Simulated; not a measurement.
# Pt4Bi8, a composed functional: a self-consistent calculation at fixed positions

Program: an electronic-structure code (development build), plane waves with its own PAW datasets. The cell is a known structure type with other elements put in, then strained and with its atoms displaced. It was generated, and needn't be a real material.

## Input

Lengths are in Å, energies in eV and positions fractional. Keys for the starting density, mixing and convergence are left out.

```yaml
crystal:
  lattice:
    - [6.777424, -0.030485, -0.004737]
    - [-0.030485, 6.747368, -5.9e-05]
    - [-0.004737, -5.9e-05, 6.784341]
  atoms:
    - { symbol: Pt, position: [0.98325, 0.993625, 0.999643] }
    - { symbol: Pt, position: [0.504161, 0.004878, 0.491741] }
    - { symbol: Pt, position: [0.49489, 0.489152, 0.996841] }
    - { symbol: Pt, position: [0.003496, 0.503308, 0.507783] }
    - { symbol: Bi, position: [0.376931, 0.388586, 0.373735] }
    - { symbol: Bi, position: [0.103731, 0.625645, 0.881467] }
    - { symbol: Bi, position: [0.888267, 0.119057, 0.621763] }
    - { symbol: Bi, position: [0.604401, 0.886482, 0.128833] }
    - { symbol: Bi, position: [0.614543, 0.621358, 0.610443] }
    - { symbol: Bi, position: [0.879584, 0.393266, 0.116959] }
    - { symbol: Bi, position: [0.124509, 0.882096, 0.380219] }
    - { symbol: Bi, position: [0.381403, 0.127918, 0.885614] }
kpoints:
  mp_grid: { grid: [3, 3, 3], shift: [0.5, 0.0, 0.0] }
magnetization:
  spin_polarized: false
scf:
  occupations: { method: fermi_dirac }
  lower_state_search: "off"
hamiltonian:
  pseudopotentials: { kind: paw }
  xc: { exchange: { pbe: 0.46, rpbe: 0.54 }, correlation: pbesol }
basis:
  ecutwfc: 420
```

## Result

- Free energy: -149557.7298 eV per cell, -12463.1442 eV per atom (its zero depends on the PAW datasets)
- Energy extrapolated to zero smearing: -149557.6446 eV per cell
- Valence electrons: 192
- k-points at the start of the run: 14
- Spin: not polarised

Electrons near each atom are the smooth valence density's integral over a sphere (radii in Å: Pt 1.40, Bi 1.40). The spheres may overlap, only waves up to 11 Å⁻¹ are summed, and the values aren't ionic charges.

| Atom | Electrons |
|---|---|
| Pt 1 | 16.98 |
| Pt 2 | 17.01 |
| Pt 3 | 17.01 |
| Pt 4 | 17.01 |
| Bi 5 | 12.94 |
| Bi 6 | 12.96 |
| Bi 7 | 12.91 |
| Bi 8 | 12.94 |
| Bi 9 | 12.91 |
| Bi 10 | 12.93 |
| Bi 11 | 12.92 |
| Bi 12 | 12.93 |

Long-wave Fourier components of the smooth valence density, as its integral over the cell times exp(-iG·r), in electrons:

| h k l | d, Å | Re | Im |
|---|---|---|---|
| 0 0 1 | 6.784 | 0.02 | -1.26 |
| 1 0 0 | 6.777 | -0.08 | 0.14 |
| 0 1 0 | 6.747 | -0.67 | 0.20 |
| 1 -1 0 | 4.803 | -0.54 | -1.13 |
| 1 0 -1 | 4.798 | 1.28 | -2.56 |
| 1 0 1 | 4.791 | -0.62 | 4.71 |
| 0 1 -1 | 4.784 | -1.19 | -0.26 |
| 0 1 1 | 4.784 | 0.59 | -2.76 |
| 1 1 0 | 4.760 | -1.14 | 4.09 |
| 1 -1 -1 | 3.922 | 20.4 | -4.09 |
| 1 -1 1 | 3.918 | 21.5 | -1.29 |
| 1 1 -1 | 3.898 | 21.2 | 2.21 |
| 1 1 1 | 3.895 | 19.9 | 4.24 |
| 0 0 2 | 3.392 | 53.0 | 0.70 |

This state isn't known to be the ground state.
